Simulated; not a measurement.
# K2MnSSeO6, PBE +U: a self-consistent calculation at fixed positions

Program: an electronic-structure code (development build), plane waves with its own PAW datasets. The cell is a crystal's, with a point defect. It was generated, and needn't be a real material.

## Input

Lengths are in Å, energies in eV and positions fractional. Keys for the starting density, mixing and convergence are left out.

```yaml
crystal:
  lattice:
    - [2.835656, 4.871958, -0.026947]
    - [-2.679157, 4.781603, -0.001679]
    - [-0.080168, -3.236168, 6.110575]
  atoms:
    - { symbol: K, position: [0.186919, 0.17026, 0.565988] }
    - { symbol: K, position: [0.810131, 0.779487, 0.420488] }
    - { symbol: Mn, position: [0.000279, 0.993117, 0.012049], spin: 4.5 }
    - { symbol: S, position: [0.615278, 0.648088, 0.882198] }
    - { symbol: Se, position: [0.368974, 0.374433, 0.114726] }
    - { symbol: O, position: [0.74672, 0.272942, 0.761436] }
    - { symbol: O, position: [0.741147, 0.763363, 0.784029] }
    - { symbol: O, position: [0.256649, 0.77841, 0.772406] }
    - { symbol: O, position: [0.249685, 0.713817, 0.227763] }
    - { symbol: O, position: [0.735046, 0.215358, 0.228256] }
    - { symbol: O, position: [0.251377, 0.250427, 0.234544] }
kpoints:
  mp_grid: { grid: [4, 4, 3], shift: [0.0, 0.5, 0.5] }
magnetization:
  spin_polarized: true
scf:
  occupations: { method: fermi_dirac }
  lower_state_search: "off"
hamiltonian:
  pseudopotentials: { kind: paw }
  xc: pbe
  hubbard:
    projectors: all-electron-ortho-atomic
    sites: [{ species: Mn, l: d, u_eff: 6.57 }]
total_charge: 1
basis:
  ecutwfc: 420
```

## Result

- Free energy: -16754.4563 eV per cell, -1523.1324 eV per atom (its zero depends on the PAW datasets)
- Energy extrapolated to zero smearing: -16754.3904 eV per cell
- Valence electrons: 90
- k-points at the start of the run: 24
- Spin: collinear
- Total spin moment of the cell: about 4.0 μB

Electrons near each atom are the smooth valence density's integral over a sphere (radii in Å: K 1.40, Mn 1.40, S 1.32, Se 1.40, O 0.95). The spheres may overlap, only waves up to 11 Å⁻¹ are summed, and the values aren't ionic charges. The spin moments are the program's own, from other spheres that don't overlap.

| Atom | Electrons | Spin moment, μB |
|---|---|---|
| K 1 | 7.85 | 0.00 |
| K 2 | 7.84 | 0.00 |
| Mn 3 | 13.99 | 4.07 |
| S 4 | 6.53 | 0.00 |
| Se 5 | 17.07 | 0.00 |
| O 6 | 5.56 | -0.14 |
| O 7 | 5.74 | -0.05 |
| O 8 | 5.64 | -0.08 |
| O 9 | 5.88 | -0.03 |
| O 10 | 5.70 | -0.11 |
| O 11 | 5.70 | -0.11 |

Eigenvalues of the Hubbard occupation matrices (spin up; spin down):

- Mn 3 3d: 0.90 0.94 1.00 1.00 1.00; 0.01 0.02 0.02 0.08 0.09

Long-wave Fourier components of the smooth valence density, as its integral over the cell times exp(-iG·r), in electrons:

| h k l | d, Å | Re | Im |
|---|---|---|---|
| 0 0 1 | 6.101 | 18.2 | -7.85 |
| 1 0 0 | 4.680 | 4.51 | -7.01 |
| 1 1 -1 | 4.672 | 1.74 | 8.69 |
| 0 1 0 | 4.577 | 5.90 | -5.02 |
| 1 0 -1 | 4.308 | 11.7 | -7.49 |
| 1 1 0 | 4.258 | 11.4 | 9.10 |
| 0 1 -1 | 4.187 | 12.5 | -8.28 |
| 1 1 -2 | 3.330 | -12.3 | 3.66 |
| 1 0 1 | 3.312 | -11.8 | -1.87 |
| 0 1 1 | 3.294 | -10.7 | 1.09 |
| 0 0 2 | 3.050 | -7.65 | -8.87 |
| 1 0 -2 | 2.938 | 30.3 | -5.19 |
| 1 1 1 | 2.908 | 31.3 | 8.42 |
| 0 1 -2 | 2.886 | 29.5 | -3.91 |

This state isn't known to be the ground state.
